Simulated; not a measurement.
# In2Te4Ag2, r2SCAN: a self-consistent calculation at fixed positions

Program: an electronic-structure code (development build), plane waves with its own PAW datasets. The cell is strained, with displaced atoms. It was generated, and needn't be a real material.

## Input

Lengths are in Å, energies in eV and positions fractional. Keys for the starting density, mixing and convergence are left out.

```yaml
crystal:
  lattice:
    - [-0.061579, 6.472978, -0.11532]
    - [6.223818, -0.061579, -0.032722]
    - [3.113079, 3.318334, -6.361117]
  atoms:
    - { symbol: In, position: [0.504221, 0.504559, 0.971162] }
    - { symbol: In, position: [0.197628, 0.708067, 0.519212] }
    - { symbol: Te, position: [0.376078, 0.378799, 0.745737] }
    - { symbol: Te, position: [0.612462, 0.146669, 0.244625] }
    - { symbol: Te, position: [0.87344, 0.829782, 0.774625] }
    - { symbol: Te, position: [0.160962, 0.601894, 0.265804] }
    - { symbol: Ag, position: [0.99742, 0.966141, 0.038419] }
    - { symbol: Ag, position: [0.793858, 0.279796, 0.465715] }
kpoints:
  mp_grid: { grid: [3, 3, 3], shift: [0.5, 0.5, 0.0] }
magnetization:
  spin_polarized: false
scf:
  occupations: { method: methfessel_paxton, width: 0.1704 }
  lower_state_search: "off"
hamiltonian:
  pseudopotentials: { kind: paw }
  xc: r2scan
basis:
  ecutwfc: 500
```

## Result

- Free energy: -54411.6770 eV per cell, -6801.4596 eV per atom (its zero depends on the PAW datasets)
- Energy extrapolated to zero smearing: -54411.6770 eV per cell
- Valence electrons: 128
- k-points at the start of the run: 14
- Spin: not polarised

Electrons near each atom are the smooth valence density's integral over a sphere (radii in Å: In 1.40, Te 1.40, Ag 1.40). The spheres may overlap, only waves up to 11 Å⁻¹ are summed, and the values aren't ionic charges.

| Atom | Electrons |
|---|---|
| In 1 | 11.68 |
| In 2 | 11.67 |
| Te 3 | 14.23 |
| Te 4 | 14.16 |
| Te 5 | 14.31 |
| Te 6 | 14.43 |
| Ag 7 | 18.00 |
| Ag 8 | 18.10 |

Long-wave Fourier components of the smooth valence density, as the integral over the cell of the density times exp(-iG·r), in electrons:

| h k l | d, Å | Re | Im |
|---|---|---|---|
| 0 0 1 | 6.284 | 0.67 | -4.57 |
| 1 0 1 | 5.838 | 0.48 | -5.52 |
| 1 0 0 | 5.670 | 10.7 | 4.03 |
| 0 1 1 | 5.601 | 4.64 | 4.10 |
| 0 1 0 | 5.553 | -6.14 | -2.44 |
| 1 -1 0 | 4.529 | 0.46 | -3.63 |
| 1 1 1 | 4.441 | 1.37 | -3.68 |
| 1 -1 1 | 3.705 | 51.1 | 38.5 |
| 1 1 2 | 3.683 | 42.0 | -42.1 |
| 1 -1 -1 | 3.645 | 42.6 | -46.7 |
| 1 0 2 | 3.575 | 5.73 | 2.83 |
| 1 1 0 | 3.573 | 40.7 | 43.8 |
| 0 1 2 | 3.493 | 8.37 | -11.2 |
| 1 0 -1 | 3.460 | -2.36 | 0.81 |

This state isn't known to be the ground state.
